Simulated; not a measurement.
# W3Al6, a composed functional: a self-consistent calculation at fixed positions

Program: an electronic-structure code (development build), plane waves with its own PAW datasets. The cell matches entry 1528542 of the Crystallography Open Database, at 1.005 times its volume per atom.

## Input

Lengths are in Å, energies in eV and positions fractional. Keys for the starting density, mixing and convergence are left out.

```yaml
crystal:
  lattice:
    - [4.749634, 0.0, 0.0]
    - [-2.374817, 4.113308, 0.0]
    - [0.0, 0.0, 6.616055]
  atoms:
    - { symbol: W, position: [0.5, 0.5, 0.1667] }
    - { symbol: W, position: [0.0, 0.5, 0.83337] }
    - { symbol: W, position: [0.5, 0.0, 0.50003] }
    - { symbol: Al, position: [0.8382, 0.1618, 0.1667] }
    - { symbol: Al, position: [0.6764, 0.8382, 0.83337] }
    - { symbol: Al, position: [0.8382, 0.6764, 0.50003] }
    - { symbol: Al, position: [0.1618, 0.8382, 0.1667] }
    - { symbol: Al, position: [0.3236, 0.1618, 0.83337] }
    - { symbol: Al, position: [0.1618, 0.3236, 0.50003] }
kpoints:
  mp_grid: { grid: [5, 5, 3], shift: [0.0, 0.0, 0.0] }
magnetization:
  spin_polarized: false
scf:
  occupations: { method: fermi_dirac }
  lower_state_search: "off"
hamiltonian:
  pseudopotentials: { kind: paw }
  xc: { exchange: { pbe: 0.18, slater: 0.82 }, correlation: pbesol }
basis:
  ecutwfc: 420
```

## Result

- Free energy: -33412.0521 eV per cell, -3712.4502 eV per atom (its zero depends on the PAW datasets)
- Energy extrapolated to zero smearing: -33411.9489 eV per cell
- Valence electrons: 60
- k-points at the start of the run: 10
- Spin: not polarised

Electrons near each atom are the smooth valence density's integral over a sphere (radii in Å: W 1.40, Al 1.40). The spheres may overlap, only waves up to 11 Å⁻¹ are summed, and the values aren't ionic charges.

| Atom | Electrons |
|---|---|
| W 1 | 12.60 |
| W 2 | 12.60 |
| W 3 | 12.60 |
| Al 4 | 2.66 |
| Al 5 | 2.66 |
| Al 6 | 2.66 |
| Al 7 | 2.66 |
| Al 8 | 2.66 |
| Al 9 | 2.66 |

Long-wave Fourier components of the smooth valence density, as its integral over the cell times exp(-iG·r), in electrons:

| h k l | d, Å | Re | Im |
|---|---|---|---|
| 0 1 0 | 4.113 | -8.24 | 0.00 |
| 1 0 0 | 4.113 | -8.24 | 0.00 |
| 1 -1 0 | 4.113 | -8.24 | 0.00 |
| 0 1 1 | 3.493 | -15.4 | 0.00 |
| 0 1 -1 | 3.493 | -15.4 | 0.00 |
| 1 0 1 | 3.493 | 7.73 | 13.4 |
| 1 0 -1 | 3.493 | 7.73 | -13.4 |
| 1 -1 1 | 3.493 | 7.72 | -13.4 |
| 1 -1 -1 | 3.493 | 7.72 | 13.4 |
| 0 1 2 | 2.578 | 11.6 | 0.00 |
| 0 1 -2 | 2.578 | 11.6 | 0.00 |
| 1 0 2 | 2.578 | -5.78 | 10.0 |
| 1 0 -2 | 2.578 | -5.78 | -10.0 |
| 1 -1 2 | 2.578 | -5.79 | -10.0 |

This state isn't known to be the ground state.
